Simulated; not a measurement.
# AgMn3N, r2SCAN: a self-consistent calculation at fixed positions

Program: an electronic-structure code (development build), plane waves with its own PAW datasets. The cell is a known structure type with other elements put in, then strained and with its atoms displaced. It was generated, and needn't be a real material.

## Input

Lengths are in Å, energies in eV and positions fractional. Keys for the starting density, mixing and convergence are left out.

```yaml
crystal:
  lattice:
    - [4.032494, 0.041623, 0.079261]
    - [0.041623, 4.13976, -0.066793]
    - [0.079261, -0.066793, 4.090916]
  atoms:
    - { symbol: Ag, position: [0.027539, 0.996542, 0.002704] }
    - { symbol: Mn, position: [0.018995, 0.48166, 0.495863] }
    - { symbol: Mn, position: [0.487808, 0.028864, 0.489067] }
    - { symbol: Mn, position: [0.496495, 0.501854, 0.012816] }
    - { symbol: "N", position: [0.4942, 0.489111, 0.481492] }
kpoints:
  mp_grid: { grid: [5, 4, 5], shift: [0.5, 0.5, 0.5] }
magnetization:
  spin_polarized: false
scf:
  occupations: { method: gaussian, width: 0.2977 }
  lower_state_search: "off"
hamiltonian:
  pseudopotentials: { kind: paw }
  xc: r2scan
basis:
  ecutwfc: 500
```

## Result

- Free energy: -19696.8718 eV per cell, -3939.3744 eV per atom (its zero depends on the PAW datasets)
- Energy extrapolated to zero smearing: -19696.6803 eV per cell
- Valence electrons: 69
- k-points at the start of the run: 50
- Spin: not polarised

Electrons near each atom are the smooth valence density's integral over a sphere (radii in Å: Ag 1.40, Mn 1.40, N 1.02). The spheres may overlap, only waves up to 11 Å⁻¹ are summed, and the values aren't ionic charges.

| Atom | Electrons |
|---|---|
| Ag 1 | 18.15 |
| Mn 2 | 14.62 |
| Mn 3 | 14.57 |
| Mn 4 | 14.56 |
| N 5 | 5.02 |

Long-wave Fourier components of the smooth valence density, as the integral over the cell of the density times exp(-iG·r), in electrons:

| h k l | d, Å | Re | Im |
|---|---|---|---|
| 0 1 0 | 4.137 | -1.09 | -3.44 |
| 0 0 1 | 4.087 | -0.96 | -2.87 |
| 1 0 0 | 4.029 | -1.24 | -5.39 |
| 0 1 -1 | 2.957 | 5.76 | 3.11 |
| 1 0 1 | 2.928 | 5.11 | 1.24 |
| 1 1 0 | 2.918 | 5.30 | -0.26 |
| 0 1 1 | 2.861 | 5.25 | 4.20 |
| 1 -1 0 | 2.856 | 5.66 | -2.36 |
| 1 0 -1 | 2.814 | 5.20 | -1.62 |
| 1 -1 1 | 2.399 | 33.2 | -1.82 |
| 1 1 1 | 2.381 | 33.8 | -3.09 |
| 1 1 -1 | 2.369 | 33.5 | -2.33 |
| 1 -1 -1 | 2.287 | 32.0 | -0.97 |
| 0 2 0 | 2.069 | 33.4 | -0.54 |

This state isn't known to be the ground state. Spin polarisation was switched off, and a magnetic state may lie much lower.
